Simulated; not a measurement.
# MnNbF6, PBE: a self-consistent calculation at fixed positions

Program: an electronic-structure code (development build), plane waves with its own PAW datasets. The cell is disordered. It was generated, and needn't be a real material.

## Input

Lengths are in Å, energies in eV and positions fractional. Keys for the starting density, mixing and convergence are left out.

```yaml
crystal:
  lattice:
    - [5.424025, 0.054088, 0.803689]
    - [-0.183971, 4.036199, -0.261832]
    - [-0.117074, 0.246685, 5.665667]
  atoms:
    - { symbol: Mn, position: [0.712177, 0.447692, 0.588531] }
    - { symbol: Nb, position: [0.184601, 0.282757, 0.958669] }
    - { symbol: F, position: [0.466531, 0.037165, 0.331185] }
    - { symbol: F, position: [0.672067, 0.194462, 0.036529] }
    - { symbol: F, position: [0.824432, 0.757341, 0.97486] }
    - { symbol: F, position: [0.201162, 0.679281, 0.37155] }
    - { symbol: F, position: [0.135825, 0.187256, 0.462448] }
    - { symbol: F, position: [0.883493, 0.918382, 0.301594] }
kpoints:
  mp_grid: { grid: [4, 5, 3], shift: [0.5, 0.5, 0.5] }
magnetization:
  spin_polarized: true
scf:
  occupations: { method: methfessel_paxton, width: 0.1243 }
hamiltonian:
  pseudopotentials: { kind: paw }
  xc: pbe
basis:
  ecutwfc: 420
```

## Result

- Free energy: -13285.5693 eV per cell, -1660.6962 eV per atom (its zero depends on the PAW datasets)
- Energy extrapolated to zero smearing: -13285.5685 eV per cell
- Valence electrons: 70
- k-points at the start of the run: 30
- Spin: collinear
- Total spin moment of the cell: about 4.0 μB

Electrons near each atom are the smooth valence density's integral over a sphere (radii in Å: Mn 1.40, Nb 1.40, F 0.96). The spheres may overlap, only waves up to 11 Å⁻¹ are summed, and the values aren't ionic charges. The spin moments are the program's own, from other spheres that don't overlap.

| Atom | Electrons | Spin moment, μB |
|---|---|---|
| Mn 1 | 13.32 | 4.45 |
| Nb 2 | 10.58 | -2.00 |
| F 3 | 6.50 | 0.47 |
| F 4 | 6.55 | 0.20 |
| F 5 | 6.54 | 0.14 |
| F 6 | 6.51 | 0.45 |
| F 7 | 6.53 | 0.41 |
| F 8 | 6.54 | 0.38 |

Long-wave Fourier components of the smooth valence density, as the integral over the cell of the density times exp(-iG·r), in electrons:

| h k l | d, Å | Re | Im |
|---|---|---|---|
| 0 0 1 | 5.626 | -4.48 | -9.25 |
| 1 0 0 | 5.435 | 5.58 | 6.82 |
| 1 0 1 | 4.180 | -4.29 | 0.43 |
| 0 1 0 | 4.044 | 0.44 | -10.3 |
| 1 0 -1 | 3.684 | 7.61 | 2.51 |
| 1 -1 0 | 3.312 | 4.73 | -8.29 |
| 0 1 -1 | 3.307 | -1.02 | 12.2 |
| 0 1 1 | 3.261 | 10.1 | -16.5 |
| 1 1 0 | 3.181 | -4.55 | 0.95 |
| 1 -1 1 | 2.972 | 9.76 | 12.7 |
| 1 1 1 | 2.845 | 1.54 | 13.1 |
| 0 0 2 | 2.813 | 17.0 | 8.82 |
| 1 -1 -1 | 2.750 | 0.18 | 2.77 |
| 2 0 0 | 2.717 | -18.1 | -9.77 |

This state isn't known to be the ground state.
